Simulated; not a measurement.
# Al3Er2Si2, PBE: a self-consistent calculation at fixed positions

Program: an electronic-structure code (development build), plane waves with its own PAW datasets. The cell matches entry 1535325 of the Crystallography Open Database, at 1.007 times its volume per atom.

## Input

Lengths are in Å, energies in eV and positions fractional. Keys for the starting density, mixing and convergence are left out.

```yaml
crystal:
  lattice:
    - [5.03352229, 2.00518032, 0.0]
    - [5.03352229, -2.00518032, 0.0]
    - [1.21400281, 0.0, -6.44467051]
  atoms:
    - { symbol: Al, position: [0.3052, 0.3052, 0.8659], spin: 0.0 }
    - { symbol: Al, position: [0.6948, 0.6948, 0.1341], spin: 0.0 }
    - { symbol: Er, position: [0.61937, 0.61937, 0.67742], spin: 3.0 }
    - { symbol: Er, position: [0.38063, 0.38063, 0.32258], spin: -3.0 }
    - { symbol: Si, position: [0.0936, 0.0936, 0.3617], spin: 0.0 }
    - { symbol: Si, position: [0.9064, 0.9064, 0.6383], spin: 0.0 }
    - { symbol: Al, position: [0.0, 0.0, 0.0], spin: 0.0 }
kpoints:
  mp_grid: { grid: [5, 5, 3], shift: [0.0, 0.0, 0.0] }
magnetization:
  spin_polarized: true
scf:
  occupations: { method: fermi_dirac }
hamiltonian:
  pseudopotentials: { kind: paw }
  xc: pbe
basis:
  ecutwfc: 420
```

## Result

- Free energy: -27062.0634 eV per cell, -3866.0091 eV per atom (its zero depends on the PAW datasets)
- Energy extrapolated to zero smearing: -27061.9293 eV per cell
- Valence electrons: 61
- k-points at the start of the run: 24
- Spin: collinear
- Total spin moment of the cell: about 0.0 μB

Electrons near each atom are the smooth valence density's integral over a sphere (radii in Å: Al 1.40, Er 1.40, Si 1.40). The spheres may overlap, only waves up to 11 Å⁻¹ are summed, and the values aren't ionic charges. The spin moments are the program's own, from other spheres that don't overlap.

| Atom | Electrons | Spin moment, μB |
|---|---|---|
| Al 1 | 2.13 | 0.00 |
| Al 2 | 2.13 | 0.00 |
| Er 3 | 20.06 | 2.62 |
| Er 4 | 20.06 | -2.62 |
| Si 5 | 3.57 | 0.00 |
| Si 6 | 3.57 | 0.00 |
| Al 7 | 2.09 | 0.00 |

Long-wave Fourier components of the smooth valence density, as its integral over the cell times exp(-iG·r), in electrons:

| h k l | d, Å | Re | Im |
|---|---|---|---|
| 0 0 1 | 6.445 | -16.4 | 0.00 |
| 1 1 0 | 4.947 | 3.65 | 0.00 |
| 1 1 1 | 4.330 | 24.8 | 0.00 |
| 0 1 0 | 3.717 | -20.7 | 0.00 |
| 1 0 0 | 3.717 | -20.7 | 0.00 |
| 1 1 -1 | 3.614 | -27.5 | 0.00 |
| 0 1 1 | 3.321 | -10.2 | 0.00 |
| 1 0 1 | 3.321 | -10.2 | 0.00 |
| 0 0 2 | 3.222 | -18.4 | 0.00 |
| 0 1 -1 | 3.127 | 26.9 | 0.00 |
| 1 0 -1 | 3.127 | 26.9 | 0.00 |
| 1 1 2 | 2.962 | -22.1 | 0.00 |
| 1 2 0 | 2.547 | 16.2 | 0.00 |
| 2 1 0 | 2.547 | 16.2 | 0.00 |

This state isn't known to be the ground state. An open f shell has many self-consistent states, and a run often ends in a higher one.
